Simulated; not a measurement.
# Re4Pb2O4, PBEsol: a self-consistent calculation at fixed positions

Program: an electronic-structure code (development build), plane waves with its own PAW datasets. The cell is a known structure type with other elements put in, then strained and with its atoms displaced. It was generated, and needn't be a real material.

## Input

Lengths are in Å, energies in eV and positions fractional. Keys for the starting density, mixing and convergence are left out.

```yaml
crystal:
  lattice:
    - [4.084849, 4.101036, -0.0408]
    - [4.271346, -4.286028, 0.06169]
    - [4.127879, -0.03691, -4.40885]
  atoms:
    - { symbol: Re, position: [0.996136, 0.994809, 0.018245] }
    - { symbol: Re, position: [0.996657, 0.011684, 0.493738] }
    - { symbol: Pb, position: [0.379675, 0.649814, 0.744184] }
    - { symbol: Pb, position: [0.625396, 0.380105, 0.221183] }
    - { symbol: O, position: [0.335504, 0.960843, 0.824057] }
    - { symbol: O, position: [0.029072, 0.667669, 0.701181] }
    - { symbol: O, position: [0.590071, 0.984105, 0.255588] }
    - { symbol: O, position: [0.989138, 0.316177, 0.306347] }
    - { symbol: Re, position: [0.519342, 0.997304, 0.990551] }
    - { symbol: Re, position: [0.988941, 0.496978, 0.543748] }
kpoints:
  mp_grid: { grid: [4, 4, 4], shift: [0.0, 0.0, 0.0] }
magnetization:
  spin_polarized: false
scf:
  occupations: { method: fermi_dirac }
  lower_state_search: "off"
hamiltonian:
  pseudopotentials: { kind: paw }
  xc: pbesol
total_charge: 2
basis:
  ecutwfc: 420
```

## Result

- Free energy: -68719.2234 eV per cell, -6871.9223 eV per atom (its zero depends on the PAW datasets)
- Energy extrapolated to zero smearing: -68719.0826 eV per cell
- Valence electrons: 110
- k-points at the start of the run: 36
- Spin: not polarised

Electrons near each atom are the smooth valence density's integral over a sphere (radii in Å: Re 1.40, Pb 1.40, O 0.95). The spheres may overlap, only waves up to 11 Å⁻¹ are summed, and the values aren't ionic charges.

| Atom | Electrons |
|---|---|
| Re 1 | 13.72 |
| Re 2 | 14.40 |
| Pb 3 | 12.02 |
| Pb 4 | 11.83 |
| O 5 | 5.90 |
| O 6 | 5.91 |
| O 7 | 5.82 |
| O 8 | 5.90 |
| Re 9 | 14.03 |
| Re 10 | 13.68 |

Long-wave Fourier components of the smooth valence density, as its integral over the cell times exp(-iG·r), in electrons:

| h k l | d, Å | Re | Im |
|---|---|---|---|
| 0 1 0 | 5.056 | 15.0 | 2.40 |
| 0 1 1 | 4.930 | 0.09 | -3.24 |
| 1 0 1 | 4.859 | -5.70 | 2.66 |
| 1 0 0 | 4.825 | 11.3 | 0.73 |
| 0 0 1 | 4.418 | 0.59 | 1.70 |
| 1 -1 0 | 4.189 | -13.8 | 2.04 |
| 1 1 1 | 4.175 | 0.92 | -0.76 |
| 1 -1 1 | 3.078 | -2.74 | -8.07 |
| 1 1 0 | 3.054 | 7.00 | -3.64 |
| 0 2 1 | 3.025 | 23.5 | 2.76 |
| 1 1 2 | 3.015 | 0.98 | -0.25 |
| 1 -1 -1 | 3.004 | 2.78 | 2.50 |
| 2 0 1 | 2.894 | -22.9 | -4.41 |
| 0 1 -1 | 2.677 | 32.7 | 3.31 |

This state isn't known to be the ground state.
